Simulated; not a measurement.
# In4Au2Ca2, PBE: a self-consistent calculation at fixed positions

Program: an electronic-structure code (development build), plane waves with its own PAW datasets. The cell is strained, with displaced atoms. It was generated, and needn't be a real material.

## Input

Lengths are in Å, energies in eV and positions fractional. Keys for the starting density, mixing and convergence are left out.

```yaml
crystal:
  lattice:
    - [4.475569, -0.066378, 0.060736]
    - [2.315951, -5.418856, -0.124369]
    - [-0.101107, -0.218743, -7.811727]
  atoms:
    - { symbol: In, position: [0.39635, 0.279213, 0.975216] }
    - { symbol: In, position: [0.611841, 0.714338, 0.472968] }
    - { symbol: In, position: [0.669894, 0.75585, 0.070904] }
    - { symbol: In, position: [0.378491, 0.256714, 0.569406] }
    - { symbol: Au, position: [0.804851, 0.447687, 0.717467] }
    - { symbol: Au, position: [0.242721, 0.600268, 0.293308] }
    - { symbol: Ca, position: [0.081933, 0.882421, 0.731962] }
    - { symbol: Ca, position: [0.874245, 0.205117, 0.239278] }
kpoints:
  mp_grid: { grid: [5, 4, 3], shift: [0.5, 0.0, 0.5] }
magnetization:
  spin_polarized: false
scf:
  occupations: { method: gaussian, width: 0.138 }
  lower_state_search: "off"
hamiltonian:
  pseudopotentials: { kind: paw }
  xc: pbe
basis:
  ecutwfc: 420
```

## Result

- Free energy: -52325.7248 eV per cell, -6540.7156 eV per atom (its zero depends on the PAW datasets)
- Energy extrapolated to zero smearing: -52325.7100 eV per cell
- Valence electrons: 110
- k-points at the start of the run: 31
- Spin: not polarised

Electrons near each atom are the smooth valence density's integral over a sphere (radii in Å: In 1.40, Au 1.40, Ca 1.40). The spheres may overlap, only waves up to 11 Å⁻¹ are summed, and the values aren't ionic charges.

| Atom | Electrons |
|---|---|
| In 1 | 11.49 |
| In 2 | 11.89 |
| In 3 | 11.47 |
| In 4 | 11.59 |
| Au 5 | 18.07 |
| Au 6 | 18.01 |
| Ca 7 | 8.46 |
| Ca 8 | 8.50 |

Long-wave Fourier components of the smooth valence density, as its integral over the cell times exp(-iG·r), in electrons:

| h k l | d, Å | Re | Im |
|---|---|---|---|
| 0 0 1 | 7.800 | -8.72 | -0.02 |
| 0 1 0 | 5.377 | -24.7 | 1.92 |
| 0 1 1 | 4.551 | 20.0 | -2.84 |
| 0 1 -1 | 4.313 | -6.17 | -4.47 |
| 1 1 0 | 4.175 | -2.66 | -1.30 |
| 1 0 0 | 4.086 | -9.66 | 2.83 |
| 0 0 2 | 3.900 | -9.27 | -9.10 |
| 1 0 -1 | 3.692 | 10.5 | -0.82 |
| 1 1 -1 | 3.687 | -16.9 | 11.2 |
| 1 1 1 | 3.675 | 8.76 | -0.64 |
| 1 0 1 | 3.551 | -9.85 | 7.38 |
| 0 1 2 | 3.247 | 5.09 | -3.86 |
| 0 1 -2 | 3.075 | 15.2 | 1.60 |
| 1 0 -2 | 2.890 | -39.6 | -0.59 |

This state isn't known to be the ground state.
